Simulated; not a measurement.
# PC3NH4, a composed functional: a self-consistent calculation at fixed positions

Program: an electronic-structure code (development build), plane waves with its own PAW datasets. The system is an isolated atom, molecule or cluster in a periodic box.

## Input

Lengths are in Å, energies in eV and positions fractional. Keys for the starting density, mixing and convergence are left out.

```yaml
crystal:
  lattice:
    - [13.057568, 0.0, 0.0]
    - [0.0, 9.031132, 0.0]
    - [0.0, 0.0, 10.872771]
  atoms:
    - { symbol: P, position: [0.662592525, 0.587053325, 0.592026864] }
    - { symbol: C, position: [0.590502445, 0.516813312, 0.495409461] }
    - { symbol: "N", position: [0.52895662, 0.601960867, 0.415606731] }
    - { symbol: C, position: [0.425453071, 0.523955308, 0.405412988] }
    - { symbol: C, position: [0.349305954, 0.466916412, 0.395655195] }
    - { symbol: H, position: [0.72470035, 0.503248507, 0.669381067] }
    - { symbol: H, position: [0.586751439, 0.398039133, 0.490361512] }
    - { symbol: H, position: [0.559359049, 0.595607568, 0.330618933] }
    - { symbol: H, position: [0.27529965, 0.404830119, 0.387491745] }
kpoints:
  mp_grid: { grid: [1, 1, 1], shift: [0.0, 0.0, 0.0] }
magnetization:
  spin_polarized: false
scf:
  occupations: { method: fermi_dirac }
  lower_state_search: "off"
hamiltonian:
  pseudopotentials: { kind: paw }
  xc: { exchange: r2scan, correlation: pbe }
basis:
  ecutwfc: 500
```

## Result

- Free energy: -1957.3733 eV per cell, -217.4859 eV per atom (its zero depends on the PAW datasets)
- Energy extrapolated to zero smearing: -1957.3733 eV per cell
- Valence electrons: 26
- k-points at the start of the run: 1
- Spin: not polarised

Electrons near each atom are the smooth valence density's integral over a sphere (radii in Å: P 1.39, C 1.06, N 1.02, H 0.66). The spheres may overlap, only waves up to 11 Å⁻¹ are summed, and the values aren't ionic charges.

| Atom | Electrons |
|---|---|
| P 1 | 5.40 |
| C 2 | 4.73 |
| N 3 | 5.45 |
| C 4 | 4.72 |
| C 5 | 4.72 |
| H 6 | 0.76 |
| H 7 | 0.90 |
| H 8 | 0.98 |
| H 9 | 0.79 |

Long-wave Fourier components of the smooth valence density, as its integral over the cell times exp(-iG·r), in electrons:

| h k l | d, Å | Re | Im |
|---|---|---|---|
| 1 0 0 | 13.058 | -18.4 | 2.91 |
| 0 0 1 | 10.873 | -20.8 | -5.10 |
| 0 1 0 | 9.031 | -21.9 | 5.01 |
| 1 0 1 | 8.355 | 9.59 | 2.58 |
| 1 0 -1 | 8.355 | 20.5 | -7.60 |
| 1 1 0 | 7.428 | 12.1 | -6.08 |
| 1 -1 0 | 7.428 | 18.9 | 2.41 |
| 0 1 1 | 6.947 | 17.6 | 0.61 |
| 0 1 -1 | 6.947 | 17.4 | -8.50 |
| 2 0 0 | 6.529 | 4.29 | -3.40 |
| 1 1 1 | 6.133 | -6.42 | 0.43 |
| 1 1 -1 | 6.133 | -13.8 | 9.53 |
| 1 -1 1 | 6.133 | -9.53 | -5.99 |
| 1 -1 -1 | 6.133 | -21.0 | 2.58 |

This state isn't known to be the ground state.
